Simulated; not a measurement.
# Li8Zn4Si4, PBE: a self-consistent calculation at fixed positions

Program: an electronic-structure code (development build), plane waves with its own PAW datasets. The cell is disordered. It was generated, and needn't be a real material.

## Input

Lengths are in Å, energies in eV and positions fractional. Keys for the starting density, mixing and convergence are left out.

```yaml
crystal:
  lattice:
    - [5.96758, -0.49779, -0.321129]
    - [-0.251517, 7.10298, 0.785795]
    - [0.001834, -0.359546, 6.951297]
  atoms:
    - { symbol: Li, position: [0.25411, 0.748173, 0.141204] }
    - { symbol: Li, position: [0.873697, 0.64917, 0.881452] }
    - { symbol: Zn, position: [0.879565, 0.326417, 0.189995] }
    - { symbol: Zn, position: [0.101891, 0.020701, 0.454988] }
    - { symbol: Li, position: [0.315476, 0.884197, 0.7703] }
    - { symbol: Li, position: [0.142852, 0.099467, 0.045522] }
    - { symbol: Zn, position: [0.672321, 0.589378, 0.529721] }
    - { symbol: Zn, position: [0.463287, 0.265656, 0.404141] }
    - { symbol: Si, position: [0.544769, 0.513975, 0.124418] }
    - { symbol: Si, position: [0.17563, 0.504604, 0.432043] }
    - { symbol: Li, position: [0.591076, 0.327554, 0.822291] }
    - { symbol: Li, position: [0.829121, 0.80284, 0.223787] }
    - { symbol: Li, position: [0.765517, 0.000194, 0.821756] }
    - { symbol: Li, position: [0.169439, 0.41577, 0.803927] }
    - { symbol: Si, position: [0.863256, 0.270267, 0.557415] }
    - { symbol: Si, position: [0.557986, 0.053218, 0.137547] }
kpoints:
  mp_grid: { grid: [3, 3, 3], shift: [0.5, 0.0, 0.5] }
magnetization:
  spin_polarized: false
scf:
  occupations: { method: fermi_dirac }
  lower_state_search: "off"
hamiltonian:
  pseudopotentials: { kind: paw }
  xc: pbe
basis:
  ecutwfc: 420
```

## Result

- Free energy: -17454.7028 eV per cell, -1090.9189 eV per atom (its zero depends on the PAW datasets)
- Energy extrapolated to zero smearing: -17454.6120 eV per cell
- Valence electrons: 88
- k-points at the start of the run: 14
- Spin: not polarised

Electrons near each atom are the smooth valence density's integral over a sphere (radii in Å: Li 1.40, Zn 1.40, Si 1.40). The spheres may overlap, only waves up to 11 Å⁻¹ are summed, and the values aren't ionic charges.

| Atom | Electrons |
|---|---|
| Li 1 | 2.74 |
| Li 2 | 2.62 |
| Zn 3 | 11.27 |
| Zn 4 | 11.07 |
| Li 5 | 2.47 |
| Li 6 | 2.66 |
| Zn 7 | 11.07 |
| Zn 8 | 11.36 |
| Si 9 | 3.09 |
| Si 10 | 3.08 |
| Li 11 | 2.77 |
| Li 12 | 2.75 |
| Li 13 | 2.63 |
| Li 14 | 2.62 |
| Si 15 | 3.31 |
| Si 16 | 3.07 |

Long-wave Fourier components of the smooth valence density, as its integral over the cell times exp(-iG·r), in electrons:

| h k l | d, Å | Re | Im |
|---|---|---|---|
| 0 1 0 | 7.086 | -5.89 | -16.5 |
| 0 0 1 | 6.942 | -18.0 | -16.4 |
| 1 0 0 | 5.946 | 1.41 | 8.43 |
| 0 1 1 | 5.096 | -10.2 | 3.87 |
| 1 -1 0 | 4.853 | 8.73 | -15.2 |
| 0 1 -1 | 4.833 | 12.5 | 3.56 |
| 1 0 -1 | 4.613 | 3.70 | 4.46 |
| 1 0 1 | 4.425 | 5.21 | -1.11 |
| 1 1 0 | 4.306 | 8.29 | -13.5 |
| 1 -1 -1 | 4.116 | -16.2 | 10.3 |
| 1 -1 1 | 3.852 | -21.1 | 16.7 |
| 1 1 1 | 3.662 | -6.58 | 0.56 |
| 1 1 -1 | 3.657 | -1.03 | 8.18 |
| 0 2 0 | 3.543 | -0.03 | 0.47 |

This state isn't known to be the ground state.
